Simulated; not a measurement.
# B2Fe3GeAgI, PBE: a self-consistent calculation at fixed positions

Program: an electronic-structure code (development build), plane waves with its own PAW datasets. The cell is a stack of two films. It was generated, and needn't be a real material.

## Input

Lengths are in Å, energies in eV and positions fractional. Keys for the starting density, mixing and convergence are left out.

```yaml
crystal:
  lattice:
    - [4.720365, 0.003966, 0.012991]
    - [2.356746, -4.078923, 0.004302]
    - [0.019976, 0.003895, 7.240629]
  atoms:
    - { symbol: B, position: [0.647744, 0.119857, 0.109547] }
    - { symbol: B, position: [0.986312, 0.449012, 0.109203] }
    - { symbol: Fe, position: [0.838351, 0.275535, 0.327488] }
    - { symbol: Fe, position: [0.325799, 0.272514, 0.331253] }
    - { symbol: Fe, position: [0.825958, 0.777612, 0.330718] }
    - { symbol: Ge, position: [0.326325, 0.785659, 0.112612] }
    - { symbol: Ag, position: [0.453796, 0.211864, 0.636559] }
    - { symbol: I, position: [0.775525, 0.550789, 0.761323] }
kpoints:
  mp_grid: { grid: [5, 5, 3], shift: [0.0, 0.0, 0.0] }
magnetization:
  spin_polarized: false
scf:
  occupations: { method: fermi_dirac }
  lower_state_search: "off"
hamiltonian:
  pseudopotentials: { kind: paw }
  xc: pbe
basis:
  ecutwfc: 420
```

## Result

- Free energy: -33144.2013 eV per cell, -4143.0252 eV per atom (its zero depends on the PAW datasets)
- Energy extrapolated to zero smearing: -33144.0215 eV per cell
- Valence electrons: 104
- k-points at the start of the run: 38
- Spin: not polarised

Electrons near each atom are the smooth valence density's integral over a sphere (radii in Å: B 1.15, Fe 1.40, Ge 1.40, Ag 1.40, I 1.40). The spheres may overlap, only waves up to 11 Å⁻¹ are summed, and the values aren't ionic charges.

| Atom | Electrons |
|---|---|
| B 1 | 2.54 |
| B 2 | 2.58 |
| Fe 3 | 16.10 |
| Fe 4 | 16.34 |
| Fe 5 | 16.05 |
| Ge 6 | 12.65 |
| Ag 7 | 18.13 |
| I 8 | 15.03 |

Long-wave Fourier components of the smooth valence density, as its integral over the cell times exp(-iG·r), in electrons:

| h k l | d, Å | Re | Im |
|---|---|---|---|
| 0 0 1 | 7.240 | -18.2 | -22.6 |
| 1 0 0 | 4.089 | -9.87 | 11.0 |
| 1 1 0 | 4.083 | -17.6 | 2.84 |
| 0 1 0 | 4.081 | -7.85 | -14.8 |
| 0 0 2 | 3.620 | -31.6 | 5.61 |
| 1 0 1 | 3.569 | -1.24 | -18.8 |
| 1 1 1 | 3.563 | 17.6 | -22.1 |
| 0 1 -1 | 3.557 | -2.07 | 29.7 |
| 0 1 1 | 3.554 | 0.66 | 13.3 |
| 1 0 -1 | 3.553 | 6.67 | 4.08 |
| 1 1 -1 | 3.550 | 11.8 | -10.7 |
| 1 0 2 | 2.718 | -22.9 | 4.63 |
| 1 1 2 | 2.715 | 11.6 | -5.61 |
| 0 1 -2 | 2.710 | 4.50 | 12.8 |

This state isn't known to be the ground state.
